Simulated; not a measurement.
# Ru3CePd2, r2SCAN with spin-orbit coupling: a self-consistent calculation at fixed positions

Program: an electronic-structure code (development build), plane waves with its own PAW datasets. The cell is a known structure type with other elements put in, then strained and with its atoms displaced. It was generated, and needn't be a real material.

## Input

Lengths are in Å, energies in eV and positions fractional. Keys for the starting density, mixing and convergence are left out.

```yaml
crystal:
  lattice:
    - [5.220872, -0.115469, -0.019277]
    - [-2.710435, 4.74864, 0.070412]
    - [-0.014896, 0.054224, 4.20556]
  atoms:
    - { symbol: Ru, position: [0.537611, 0.025428, 0.570042], spin: 2, spin_axis: [-0.00354, 0.01289, 0.99991] }
    - { symbol: Ru, position: [0.488847, 0.483164, 0.514525], spin: 2, spin_axis: [-0.00354, 0.01289, 0.99991] }
    - { symbol: Ru, position: [0.998792, 0.472407, 0.583487], spin: 2, spin_axis: [-0.00354, 0.01289, 0.99991] }
    - { symbol: Ce, position: [0.99789, 0.014737, 0.003252], spin: 1, spin_axis: [-0.00354, 0.01289, 0.99991] }
    - { symbol: Pd, position: [0.399878, 0.730494, 0.084741], spin: 1, spin_axis: [-0.00354, 0.01289, 0.99991] }
    - { symbol: Pd, position: [0.684055, 0.326462, 0.04749], spin: 1, spin_axis: [-0.00354, 0.01289, 0.99991] }
kpoints:
  mp_grid: { grid: [4, 4, 4], shift: [0.5, 0.5, 0.5] }
magnetization:
  noncollinear: true
  spin_orbit: true
scf:
  occupations: { method: fermi_dirac, width: 0.0106 }
hamiltonian:
  pseudopotentials: { kind: paw_fr }
  xc: r2scan
basis:
  ecutwfc: 500
```

## Result

- Free energy: -38183.9391 eV per cell, -6363.9898 eV per atom (its zero depends on the PAW datasets)
- Energy extrapolated to zero smearing: -38183.9376 eV per cell
- Valence electrons: 96
- k-points at the start of the run: 64
- Spin: spinor wavefunctions
- Total spin moment of the cell: about (0.0, 0.0, 0.0) μB

Electrons near each atom are the smooth valence density's integral over a sphere (radii in Å: Ru 1.40, Ce 1.40, Pd 1.40). The spheres may overlap, only waves up to 11 Å⁻¹ are summed, and the values aren't ionic charges. The spin moments are the program's own, under a smooth weight round each atom that overlaps its neighbours', so an atom can show some of a neighbour's spin and they needn't add up to the total.

| Atom | Electrons | Spin moment (x, y, z), μB |
|---|---|---|
| Ru 1 | 15.48 | 0.00, 0.00, 0.01 |
| Ru 2 | 15.29 | 0.00, 0.00, 0.01 |
| Ru 3 | 15.39 | 0.00, 0.00, 0.01 |
| Ce 4 | 9.32 | 0.00, 0.00, -0.02 |
| Pd 5 | 17.71 | 0.00, 0.00, 0.00 |
| Pd 6 | 17.77 | 0.00, 0.00, 0.00 |

Long-wave Fourier components of the smooth valence density, as its integral over the cell times exp(-iG·r), in electrons:

| h k l | d, Å | Re | Im |
|---|---|---|---|
| 0 1 0 | 4.686 | -13.7 | -4.80 |
| 1 -1 0 | 4.645 | -21.4 | 4.88 |
| 1 0 0 | 4.477 | -22.5 | 7.08 |
| 0 0 1 | 4.204 | -0.79 | 0.90 |
| 0 1 1 | 3.170 | 12.5 | 4.38 |
| 1 -1 -1 | 3.146 | -1.30 | 2.06 |
| 0 1 -1 | 3.091 | 3.03 | 2.95 |
| 1 -1 1 | 3.089 | 1.53 | -4.27 |
| 1 0 1 | 3.075 | 0.46 | 9.16 |
| 1 0 -1 | 3.054 | 3.01 | -3.19 |
| 1 -2 0 | 2.733 | 14.8 | 0.25 |
| 1 1 0 | 2.631 | 12.9 | -5.31 |
| 2 -1 0 | 2.609 | 13.7 | -8.14 |
| 0 2 0 | 2.343 | 9.34 | 6.47 |

This state isn't known to be the ground state. An open f shell has many self-consistent states, and a run often ends in a higher one.
